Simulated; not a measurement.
# Cl8PdHg2Cs2, r2SCAN: a self-consistent calculation at fixed positions

Program: an electronic-structure code (development build), plane waves with its own PAW datasets. The cell is a slab in vacuum. It was generated, and needn't be a real material.

## Input

Lengths are in Å, energies in eV and positions fractional. Keys for the starting density, mixing and convergence are left out.

```yaml
crystal:
  lattice:
    - [12.463868, 0.0, 0.0]
    - [-0.609555, -7.038063, 0.0]
    - [0.0, 0.0, 11.676074]
  atoms:
    - { symbol: Cl, position: [0.653087, 0.884505, 0.04199] }
    - { symbol: Cl, position: [0.130365, 0.447251, 0.219529] }
    - { symbol: Pd, position: [0.892428, 0.151995, 0.129118] }
    - { symbol: Cl, position: [0.344393, 0.935848, 0.182571] }
    - { symbol: Cl, position: [0.433039, 0.36563, 0.062035] }
    - { symbol: Cl, position: [0.592828, 0.622808, 0.343066] }
    - { symbol: Cl, position: [0.017908, 0.913466, 0.149549] }
    - { symbol: Cl, position: [0.858481, 0.055155, 0.334047] }
    - { symbol: Cl, position: [0.780746, 0.434781, 0.109258] }
    - { symbol: Hg, position: [0.338827, 0.641926, 0.305907] }
    - { symbol: Hg, position: [0.107928, 0.116995, 0.327742] }
    - { symbol: Cs, position: [0.592279, 0.148478, 0.302832] }
    - { symbol: Cs, position: [0.855251, 0.591866, 0.347572] }
kpoints:
  mp_grid: { grid: [2, 3, 1], shift: [0.0, 0.5, 0.0] }
magnetization:
  spin_polarized: false
scf:
  occupations: { method: fermi_dirac, width: 0.0733 }
  lower_state_search: "off"
hamiltonian:
  pseudopotentials: { kind: paw }
  xc: r2scan
basis:
  ecutwfc: 500
```

## Result

- Free energy: -54688.4207 eV per cell, -4206.8016 eV per atom (its zero depends on the PAW datasets)
- Energy extrapolated to zero smearing: -54688.2838 eV per cell
- Valence electrons: 132
- k-points at the start of the run: 4
- Spin: not polarised

Electrons near each atom are the smooth valence density's integral over a sphere (radii in Å: Cl 1.28, Pd 1.40, Hg 1.40, Cs 1.40). The spheres may overlap, only waves up to 11 Å⁻¹ are summed, and the values aren't ionic charges.

| Atom | Electrons |
|---|---|
| Cl 1 | 5.98 |
| Cl 2 | 6.08 |
| Pd 3 | 16.88 |
| Cl 4 | 6.06 |
| Cl 5 | 5.97 |
| Cl 6 | 6.13 |
| Cl 7 | 6.14 |
| Cl 8 | 6.16 |
| Cl 9 | 6.12 |
| Hg 10 | 18.30 |
| Hg 11 | 18.36 |
| Cs 12 | 6.68 |
| Cs 13 | 6.69 |

Long-wave Fourier components of the smooth valence density, as its integral over the cell times exp(-iG·r), in electrons:

| h k l | d, Å | Re | Im |
|---|---|---|---|
| 1 0 0 | 12.417 | 13.6 | 0.69 |
| 0 0 1 | 11.676 | 8.35 | -100 |
| 1 0 1 | 8.506 | -6.10 | -0.85 |
| 1 0 -1 | 8.506 | 7.82 | 26.5 |
| 0 1 0 | 7.038 | 11.0 | -10.2 |
| 1 -1 0 | 6.363 | 12.3 | 28.6 |
| 2 0 0 | 6.209 | 1.21 | 13.9 |
| 0 1 1 | 6.028 | -0.79 | -17.4 |
| 0 1 -1 | 6.028 | 12.7 | -1.48 |
| 1 1 0 | 5.908 | 31.2 | -17.2 |
| 0 0 2 | 5.838 | -37.0 | 5.40 |
| 1 -1 1 | 5.587 | 17.3 | -3.94 |
| 1 -1 -1 | 5.587 | -28.3 | 9.46 |
| 2 0 1 | 5.482 | 12.5 | 11.9 |

This state isn't known to be the ground state.
